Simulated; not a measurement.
# F6KAgCs2, r2SCAN: a self-consistent calculation at fixed positions

Program: an electronic-structure code (development build), plane waves with its own PAW datasets. The cell matches entry 1509285 of the Crystallography Open Database, at 0.984 times its volume per atom.

## Input

Lengths are in Å, energies in eV and positions fractional. Keys for the starting density, mixing and convergence are left out.

```yaml
crystal:
  lattice:
    - [0.0, 4.5621, 4.5621]
    - [4.5621, 0.0, 4.5621]
    - [4.5621, 4.5621, 0.0]
  atoms:
    - { symbol: F, position: [0.77, 0.23, 0.23] }
    - { symbol: F, position: [0.23, 0.77, 0.23] }
    - { symbol: F, position: [0.23, 0.77, 0.77] }
    - { symbol: F, position: [0.77, 0.23, 0.77] }
    - { symbol: F, position: [0.23, 0.23, 0.77] }
    - { symbol: F, position: [0.77, 0.77, 0.23] }
    - { symbol: K, position: [0.5, 0.5, 0.5] }
    - { symbol: Ag, position: [0.0, 0.0, 0.0] }
    - { symbol: Cs, position: [0.25, 0.25, 0.25] }
    - { symbol: Cs, position: [0.75, 0.75, 0.75] }
kpoints:
  mp_grid: { grid: [4, 4, 4], shift: [0.0, 0.0, 0.0] }
magnetization:
  spin_polarized: false
scf:
  occupations: { method: cold, width: 0.1295 }
  lower_state_search: "off"
hamiltonian:
  pseudopotentials: { kind: paw }
  xc: r2scan
basis:
  ecutwfc: 500
```

## Result

- Free energy: -25382.4085 eV per cell, -2538.2409 eV per atom (its zero depends on the PAW datasets)
- Energy extrapolated to zero smearing: -25382.3901 eV per cell
- Valence electrons: 88
- k-points at the start of the run: 8
- Spin: not polarised

Electrons near each atom are the smooth valence density's integral over a sphere (radii in Å: F 0.96, K 1.40, Ag 1.40, Cs 1.40). The spheres may overlap, only waves up to 11 Å⁻¹ are summed, and the values aren't ionic charges.

| Atom | Electrons |
|---|---|
| F 1 | 6.68 |
| F 2 | 6.68 |
| F 3 | 6.68 |
| F 4 | 6.68 |
| F 5 | 6.68 |
| F 6 | 6.68 |
| K 7 | 7.95 |
| Ag 8 | 18.07 |
| Cs 9 | 6.68 |
| Cs 10 | 6.68 |

Long-wave Fourier components of the smooth valence density, as its integral over the cell times exp(-iG·r), in electrons:

| h k l | d, Å | Re | Im |
|---|---|---|---|
| 0 0 1 | 5.268 | 13.9 | 0.00 |
| 0 1 0 | 5.268 | 13.9 | 0.00 |
| 1 0 0 | 5.268 | 13.9 | 0.00 |
| 1 1 1 | 5.268 | 13.9 | 0.00 |
| 0 1 1 | 4.562 | 24.6 | 0.00 |
| 1 0 1 | 4.562 | 24.6 | 0.00 |
| 1 1 0 | 4.562 | 24.6 | 0.00 |
| 1 1 2 | 3.226 | 14.5 | 0.00 |
| 1 -1 0 | 3.226 | 14.5 | 0.00 |
| 1 2 1 | 3.226 | 14.5 | 0.00 |
| 2 1 1 | 3.226 | 14.5 | 0.00 |
| 0 1 -1 | 3.226 | 14.5 | 0.00 |
| 1 0 -1 | 3.226 | 14.5 | 0.00 |
| 0 1 2 | 2.751 | 5.76 | 0.00 |

This state isn't known to be the ground state.
